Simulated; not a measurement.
# S4GaInCd, r2SCAN: a self-consistent calculation at fixed positions

Program: an electronic-structure code (development build), plane waves with its own PAW datasets. The cell is strained, with displaced atoms. It was generated, and needn't be a real material.

## Input

Lengths are in Å, energies in eV and positions fractional. Keys for the starting density, mixing and convergence are left out.

```yaml
crystal:
  lattice:
    - [4.00674, -0.05472, -0.004488]
    - [-2.050759, 3.436788, 0.005941]
    - [-0.014588, 0.013874, 13.042978]
  atoms:
    - { symbol: S, position: [0.009605, 0.991395, 0.339519] }
    - { symbol: S, position: [0.309953, 0.641429, 0.101127] }
    - { symbol: Ga, position: [0.343545, 0.6882, 0.285765] }
    - { symbol: In, position: [0.333863, 0.664342, 0.800692] }
    - { symbol: Cd, position: [0.992883, 0.979193, 0.537408] }
    - { symbol: S, position: [0.685976, 0.336533, 0.921449] }
    - { symbol: S, position: [0.320989, 0.665793, 0.613454] }
kpoints:
  mp_grid: { grid: [5, 5, 2], shift: [0.5, 0.5, 0.0] }
magnetization:
  spin_polarized: false
scf:
  occupations: { method: fermi_dirac, width: 0.0904 }
  lower_state_search: "off"
hamiltonian:
  pseudopotentials: { kind: paw }
  xc: r2scan
basis:
  ecutwfc: 500
```

## Result

- Free energy: -21295.0911 eV per cell, -3042.1559 eV per atom (its zero depends on the PAW datasets)
- Energy extrapolated to zero smearing: -21295.0476 eV per cell
- Valence electrons: 70
- k-points at the start of the run: 26
- Spin: not polarised

Electrons near each atom are the smooth valence density's integral over a sphere (radii in Å: S 1.32, Ga 1.40, In 1.40, Cd 1.40). The spheres may overlap, only waves up to 11 Å⁻¹ are summed, and the values aren't ionic charges.

| Atom | Electrons |
|---|---|
| S 1 | 5.38 |
| S 2 | 4.99 |
| Ga 3 | 11.97 |
| In 4 | 11.31 |
| Cd 5 | 18.78 |
| S 6 | 5.01 |
| S 7 | 5.47 |

Long-wave Fourier components of the smooth valence density, as the integral over the cell of the density times exp(-iG·r), in electrons:

| h k l | d, Å | Re | Im |
|---|---|---|---|
| 0 0 1 | 13.043 | -15.4 | 2.24 |
| 0 0 2 | 6.521 | -0.57 | 2.33 |
| 0 0 3 | 4.348 | -8.61 | 16.3 |
| 1 -1 0 | 3.496 | 3.10 | 16.7 |
| 1 0 0 | 3.413 | 4.44 | -17.6 |
| 0 1 0 | 3.409 | 4.50 | 20.6 |
| 1 -1 -1 | 3.379 | -19.1 | -1.13 |
| 1 -1 1 | 3.374 | -15.2 | 0.78 |
| 1 0 -1 | 3.302 | -14.0 | 0.19 |
| 1 0 1 | 3.301 | -19.0 | 2.53 |
| 0 1 1 | 3.299 | -15.0 | -4.48 |
| 0 1 -1 | 3.296 | -20.1 | -3.69 |
| 0 0 4 | 3.261 | 7.78 | -28.6 |
| 1 -1 -2 | 3.085 | 18.4 | -6.67 |

This state isn't known to be the ground state.
